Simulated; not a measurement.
# Ba2H2Br2, revPBE: a self-consistent calculation at fixed positions

Program: an electronic-structure code (development build), plane waves with its own PAW datasets. The cell is a known structure type with other elements put in, at an estimated volume. It was generated, and needn't be a real material.

## Input

Lengths are in Å, energies in eV and positions fractional. Keys for the starting density, mixing and convergence are left out.

```yaml
crystal:
  lattice:
    - [4.573037, 0.0, 0.0]
    - [0.0, 4.573037, 0.0]
    - [0.0, 0.0, 7.471645]
  atoms:
    - { symbol: Ba, position: [0.0, 0.5, 0.215] }
    - { symbol: Ba, position: [0.5, 0.0, 0.785] }
    - { symbol: H, position: [0.0, 0.0, 0.0] }
    - { symbol: H, position: [0.5, 0.5, 0.0] }
    - { symbol: Br, position: [0.0, 0.5, 0.65] }
    - { symbol: Br, position: [0.5, 0.0, 0.35] }
kpoints:
  mp_grid: { grid: [4, 4, 3], shift: [0.0, 0.0, 0.0] }
magnetization:
  spin_polarized: false
scf:
  occupations: { method: fermi_dirac, width: 0.1111 }
  lower_state_search: "off"
hamiltonian:
  pseudopotentials: { kind: paw }
  xc: revpbe
basis:
  ecutwfc: 420
```

## Result

- Free energy: -17528.4423 eV per cell, -2921.4071 eV per atom (its zero depends on the PAW datasets)
- Energy extrapolated to zero smearing: -17528.4423 eV per cell
- Valence electrons: 36
- k-points at the start of the run: 12
- Spin: not polarised

Electrons near each atom are the smooth valence density's integral over a sphere (radii in Å: Ba 1.40, H 0.66, Br 1.40). The spheres may overlap, only waves up to 11 Å⁻¹ are summed, and the values aren't ionic charges.

| Atom | Electrons |
|---|---|
| Ba 1 | 7.33 |
| Ba 2 | 7.33 |
| H 3 | 0.63 |
| H 4 | 0.63 |
| Br 5 | 6.14 |
| Br 6 | 6.14 |

Long-wave Fourier components of the smooth valence density, as its integral over the cell times exp(-iG·r), in electrons:

| h k l | d, Å | Re | Im |
|---|---|---|---|
| 0 0 1 | 7.472 | -1.57 | 0.00 |
| 0 1 1 | 3.901 | 0.00 | 2.98 |
| 0 1 -1 | 3.901 | 0.00 | -2.98 |
| 1 0 1 | 3.901 | 0.00 | -2.98 |
| 1 0 -1 | 3.901 | 0.00 | 2.98 |
| 0 0 2 | 3.736 | -9.17 | 0.00 |
| 1 1 0 | 3.234 | -12.7 | 0.00 |
| 1 -1 0 | 3.234 | -12.7 | 0.00 |
| 1 1 1 | 2.968 | 3.58 | 0.00 |
| 1 1 -1 | 2.968 | 3.58 | 0.00 |
| 1 -1 1 | 2.968 | 3.58 | 0.00 |
| 1 -1 -1 | 2.968 | 3.58 | 0.00 |
| 0 1 2 | 2.893 | 0.00 | 7.83 |
| 0 1 -2 | 2.893 | 0.00 | -7.83 |

This state isn't known to be the ground state.
